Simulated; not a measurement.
# Te4K4Mn2, PBE: a self-consistent calculation at fixed positions

Program: an electronic-structure code (development build), plane waves with its own PAW datasets. The cell is strained, with displaced atoms. It was generated, and needn't be a real material.

## Input

Lengths are in Å, energies in eV and positions fractional. Keys for the starting density, mixing and convergence are left out.

```yaml
crystal:
  lattice:
    - [-0.034044, 0.001724, 6.857922]
    - [7.427272, -0.010755, -0.03704]
    - [3.720515, 7.109768, -3.445712]
  atoms:
    - { symbol: Te, position: [0.878014, 0.283343, 0.782451] }
    - { symbol: Te, position: [0.106969, 0.668027, 0.228301] }
    - { symbol: Te, position: [0.650381, 0.088886, 0.227477] }
    - { symbol: Te, position: [0.367096, 0.893322, 0.768245] }
    - { symbol: K, position: [0.146864, 0.176871, 0.278198] }
    - { symbol: K, position: [0.882231, 0.825626, 0.713894] }
    - { symbol: K, position: [0.35077, 0.480917, 0.690468] }
    - { symbol: K, position: [0.654894, 0.533438, 0.275292] }
    - { symbol: Mn, position: [0.278898, 0.989638, 0.989427] }
    - { symbol: Mn, position: [0.734473, 0.01332, 0.984781] }
kpoints:
  mp_grid: { grid: [3, 3, 3], shift: [0.0, 0.5, 0.0] }
magnetization:
  spin_polarized: false
scf:
  occupations: { method: fermi_dirac }
  lower_state_search: "off"
hamiltonian:
  pseudopotentials: { kind: paw }
  xc: pbe
basis:
  ecutwfc: 420
```

## Result

- Free energy: -41871.2694 eV per cell, -4187.1269 eV per atom (its zero depends on the PAW datasets)
- Energy extrapolated to zero smearing: -41871.0024 eV per cell
- Valence electrons: 130
- k-points at the start of the run: 14
- Spin: not polarised

Electrons near each atom are the smooth valence density's integral over a sphere (radii in Å: Te 1.40, K 1.40, Mn 1.40). The spheres may overlap, only waves up to 11 Å⁻¹ are summed, and the values aren't ionic charges.

| Atom | Electrons |
|---|---|
| Te 1 | 14.15 |
| Te 2 | 14.10 |
| Te 3 | 14.13 |
| Te 4 | 14.16 |
| K 5 | 7.84 |
| K 6 | 7.84 |
| K 7 | 7.84 |
| K 8 | 7.84 |
| Mn 9 | 14.06 |
| Mn 10 | 14.17 |

Long-wave Fourier components of the smooth valence density, as its integral over the cell times exp(-iG·r), in electrons:

| h k l | d, Å | Re | Im |
|---|---|---|---|
| 0 0 1 | 7.116 | 29.1 | 1.54 |
| 0 1 0 | 6.592 | 32.4 | 0.16 |
| 0 1 1 | 6.577 | 30.0 | 4.14 |
| 1 0 0 | 6.179 | 1.09 | 1.31 |
| 1 0 -1 | 6.177 | -6.17 | 4.01 |
| 1 -1 -1 | 5.064 | -6.53 | 1.34 |
| 1 1 0 | 5.014 | 6.64 | 2.05 |
| 1 -1 0 | 4.130 | -27.6 | 4.12 |
| 1 -1 -2 | 4.121 | 17.4 | 0.77 |
| 1 1 -1 | 4.102 | -22.9 | -7.43 |
| 1 1 1 | 4.095 | 21.1 | 4.36 |
| 0 1 -1 | 4.003 | 27.8 | -6.34 |
| 0 1 2 | 3.993 | 25.3 | 4.71 |
| 1 0 1 | 3.902 | 1.15 | 0.76 |

This state isn't known to be the ground state.
